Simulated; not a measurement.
# Nb2Pb2, revPBE +U with spin-orbit coupling: a self-consistent calculation at fixed positions

Program: an electronic-structure code (development build), plane waves with its own PAW datasets. The cell is a known structure type with other elements put in, at an estimated volume. It was generated, and needn't be a real material.

## Input

Lengths are in Å, energies in eV and positions fractional. Keys for the starting density, mixing and convergence are left out.

```yaml
crystal:
  lattice:
    - [4.29110886, 0.0, 0.0]
    - [-2.14555393, 3.71621124, 0.0]
    - [0.0, 0.0, 5.50877348]
  atoms:
    - { symbol: Nb, position: [0.3333, 0.6667, 0.25], spin: 1, spin_axis: [-0.8584, -0.49601, 0.13084] }
    - { symbol: Nb, position: [0.6666, 0.3333, 0.75], spin: 1, spin_axis: [0.39632, -0.18911, 0.89843] }
    - { symbol: Pb, position: [0.0, 0.0, 0.0] }
    - { symbol: Pb, position: [0.0, 0.0, 0.5] }
kpoints:
  mp_grid: { grid: [5, 5, 3], shift: [0.0, 0.0, 0.0] }
magnetization:
  noncollinear: true
  spin_orbit: true
scf:
  occupations: { method: fermi_dirac, width: 0.0957 }
hamiltonian:
  pseudopotentials: { kind: paw_fr }
  xc: revpbe
  hubbard:
    projectors: all-electron-ortho-atomic
    sites: [{ species: Nb, l: d, u_eff: 0.7 }]
basis:
  ecutwfc: 420
```

## Result

- Free energy: -33022.0623 eV per cell, -8255.5156 eV per atom (its zero depends on the PAW datasets)
- Energy extrapolated to zero smearing: -33021.9962 eV per cell
- Valence electrons: 54
- k-points at the start of the run: 75
- Spin: spinor wavefunctions
- Total spin moment of the cell: about (-0.2, -1.2, 0.0) μB

Electrons near each atom are the smooth valence density's integral over a sphere (radii in Å: Nb 1.40, Pb 1.40). The spheres may overlap, only waves up to 11 Å⁻¹ are summed, and the values aren't ionic charges. The spin moments are the program's own, under a smooth weight round each atom that overlaps its neighbours', so an atom can show some of a neighbour's spin and they needn't add up to the total.

| Atom | Electrons | Spin moment (x, y, z), μB |
|---|---|---|
| Nb 1 | 11.30 | -0.59, -0.28, 0.00 |
| Nb 2 | 11.30 | 0.42, -0.49, 0.00 |
| Pb 3 | 12.57 | 0.00, -0.01, 0.00 |
| Pb 4 | 12.57 | 0.00, -0.01, 0.00 |

Eigenvalues of the Hubbard occupation matrices (spin and orbital together):

- Nb 1 4d: 0.23 0.31 0.31 0.41 0.41 0.49 0.50 0.58 0.58 0.62
- Nb 2 4d: 0.23 0.31 0.31 0.41 0.41 0.49 0.50 0.58 0.58 0.62

Long-wave Fourier components of the smooth valence density, as its integral over the cell times exp(-iG·r), in electrons:

| h k l | d, Å | Re | Im |
|---|---|---|---|
| 0 1 0 | 3.716 | 9.87 | 0.00 |
| 1 0 0 | 3.716 | 9.87 | 0.00 |
| 1 -1 0 | 3.716 | 9.87 | 0.00 |
| 0 1 1 | 3.081 | 12.0 | 0.00 |
| 0 1 -1 | 3.081 | -12.0 | 0.00 |
| 1 0 1 | 3.081 | -12.0 | 0.00 |
| 1 0 -1 | 3.081 | 12.0 | 0.00 |
| 1 -1 1 | 3.081 | 12.0 | 0.00 |
| 1 -1 -1 | 3.081 | -12.0 | 0.00 |
| 0 0 2 | 2.754 | 1.48 | 0.00 |
| 0 1 2 | 2.213 | 14.5 | 0.00 |
| 0 1 -2 | 2.213 | 14.5 | 0.00 |
| 1 0 2 | 2.213 | 14.5 | 0.00 |
| 1 0 -2 | 2.213 | 14.5 | 0.00 |

This state isn't known to be the ground state.
